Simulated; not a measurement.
# BaO4Cl2Sb2, PBE: a self-consistent calculation at fixed positions

Program: an electronic-structure code (development build), plane waves with its own PAW datasets. The cell is a crystal's, with a point defect. It was generated, and needn't be a real material.

## Input

Lengths are in Å, energies in eV and positions fractional. Keys for the starting density, mixing and convergence are left out.

```yaml
crystal:
  lattice:
    - [6.128024, -0.027463, 0.029053]
    - [3.094046, -6.503159, -0.001767]
    - [-0.027389, -0.014046, -5.557628]
  atoms:
    - { symbol: Ba, position: [0.128633, 0.753147, 0.244832] }
    - { symbol: O, position: [0.272733, 0.003169, 0.003678] }
    - { symbol: O, position: [0.705274, 0.01087, 0.495686] }
    - { symbol: O, position: [0.717486, 0.997237, 0.000713] }
    - { symbol: O, position: [0.271958, 0.010257, 0.498441] }
    - { symbol: Cl, position: [0.237039, 0.505648, 0.749299] }
    - { symbol: Cl, position: [0.756375, 0.488616, 0.238513] }
    - { symbol: Sb, position: [0.565924, 0.869474, 0.749828] }
    - { symbol: Sb, position: [0.4242, 0.135379, 0.247425] }
kpoints:
  mp_grid: { grid: [3, 3, 3], shift: [0.0, 0.0, 0.5] }
magnetization:
  spin_polarized: false
scf:
  occupations: { method: fermi_dirac }
  lower_state_search: "off"
hamiltonian:
  pseudopotentials: { kind: paw }
  xc: pbe
total_charge: 1
basis:
  ecutwfc: 420
```

## Result

- Free energy: -23352.3768 eV per cell, -2594.7085 eV per atom (its zero depends on the PAW datasets)
- Energy extrapolated to zero smearing: -23352.2595 eV per cell
- Valence electrons: 77
- k-points at the start of the run: 14
- Spin: not polarised

Electrons near each atom are the smooth valence density's integral over a sphere (radii in Å: Ba 1.40, O 0.95, Cl 1.28, Sb 1.40). The spheres may overlap, only waves up to 11 Å⁻¹ are summed, and the values aren't ionic charges.

| Atom | Electrons |
|---|---|
| Ba 1 | 7.30 |
| O 2 | 5.54 |
| O 3 | 5.55 |
| O 4 | 5.55 |
| O 5 | 5.54 |
| Cl 6 | 6.05 |
| Cl 7 | 5.98 |
| Sb 8 | 12.94 |
| Sb 9 | 13.05 |

Long-wave Fourier components of the smooth valence density, as its integral over the cell times exp(-iG·r), in electrons:

| h k l | d, Å | Re | Im |
|---|---|---|---|
| 0 1 0 | 6.489 | 27.9 | 6.13 |
| 1 1 0 | 5.561 | -21.8 | 4.13 |
| 0 0 1 | 5.557 | 0.80 | -7.06 |
| 1 0 0 | 5.522 | -20.6 | -5.74 |
| 0 1 1 | 4.232 | -11.1 | 0.42 |
| 0 1 -1 | 4.210 | 10.7 | 0.98 |
| 1 1 -1 | 3.944 | -1.82 | 3.62 |
| 1 0 -1 | 3.938 | 3.62 | 3.70 |
| 1 1 1 | 3.918 | 2.09 | -4.03 |
| 1 0 1 | 3.896 | -2.92 | -3.14 |
| 1 2 0 | 3.549 | -14.1 | 3.28 |
| 1 -1 0 | 3.519 | -13.3 | -3.61 |
| 0 2 0 | 3.245 | 20.4 | -0.80 |
| 2 1 0 | 3.064 | 11.8 | -0.11 |

This state isn't known to be the ground state.
